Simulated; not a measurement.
# Ir2La2In4, a composed functional: a self-consistent calculation at fixed positions

Program: an electronic-structure code (development build), plane waves with its own PAW datasets. The cell is a known structure type with other elements put in, at an estimated volume. It was generated, and needn't be a real material.

## Input

Lengths are in Å, energies in eV and positions fractional. Keys for the starting density, mixing and convergence are left out.

```yaml
crystal:
  lattice:
    - [4.45283, 0.0, 0.0]
    - [2.226415, -5.095123, 0.0]
    - [0.0, 0.0, -7.899253]
  atoms:
    - { symbol: Ir, position: [0.78927, 0.42146, 0.75] }
    - { symbol: Ir, position: [0.21073, 0.57854, 0.25] }
    - { symbol: La, position: [0.06437, 0.87126, 0.75] }
    - { symbol: La, position: [0.93563, 0.12874, 0.25] }
    - { symbol: In, position: [0.35174, 0.29652, 0.94903] }
    - { symbol: In, position: [0.64826, 0.70348, 0.44903] }
    - { symbol: In, position: [0.64826, 0.70348, 0.05097] }
    - { symbol: In, position: [0.35174, 0.29652, 0.55097] }
kpoints:
  mp_grid: { grid: [5, 4, 3], shift: [0.0, 0.5, 0.5] }
magnetization:
  spin_polarized: false
scf:
  occupations: { method: fermi_dirac, width: 0.0693 }
  lower_state_search: "off"
hamiltonian:
  pseudopotentials: { kind: paw }
  xc: { exchange: r2scan, correlation: pbesol }
basis:
  ecutwfc: 500
```

## Result

- Free energy: -58962.1276 eV per cell, -7370.2660 eV per atom (its zero depends on the PAW datasets)
- Energy extrapolated to zero smearing: -58962.1044 eV per cell
- Valence electrons: 108
- k-points at the start of the run: 20
- Spin: not polarised

Electrons near each atom are the smooth valence density's integral over a sphere (radii in Å: Ir 1.40, La 1.40, In 1.40). The spheres may overlap, only waves up to 11 Å⁻¹ are summed, and the values aren't ionic charges.

| Atom | Electrons |
|---|---|
| Ir 1 | 16.13 |
| Ir 2 | 16.13 |
| La 3 | 8.30 |
| La 4 | 8.30 |
| In 5 | 11.63 |
| In 6 | 11.63 |
| In 7 | 11.63 |
| In 8 | 11.63 |

Long-wave Fourier components of the smooth valence density, as its integral over the cell times exp(-iG·r), in electrons:

| h k l | d, Å | Re | Im |
|---|---|---|---|
| 0 1 0 | 5.095 | -26.8 | 0.00 |
| 0 1 1 | 4.282 | 14.9 | 0.00 |
| 0 1 -1 | 4.282 | -14.9 | 0.00 |
| 1 0 0 | 4.080 | -5.24 | 0.00 |
| 1 1 0 | 4.080 | -5.24 | 0.00 |
| 0 0 2 | 3.950 | -7.03 | 0.00 |
| 1 0 1 | 3.625 | -9.89 | 0.00 |
| 1 0 -1 | 3.625 | 9.89 | 0.00 |
| 1 1 1 | 3.625 | 9.89 | 0.00 |
| 1 1 -1 | 3.625 | -9.89 | 0.00 |
| 0 1 2 | 3.122 | 5.36 | 0.00 |
| 0 1 -2 | 3.122 | 5.36 | 0.00 |
| 1 0 2 | 2.838 | -25.2 | 0.00 |
| 1 0 -2 | 2.838 | -25.2 | 0.00 |

This state isn't known to be the ground state.
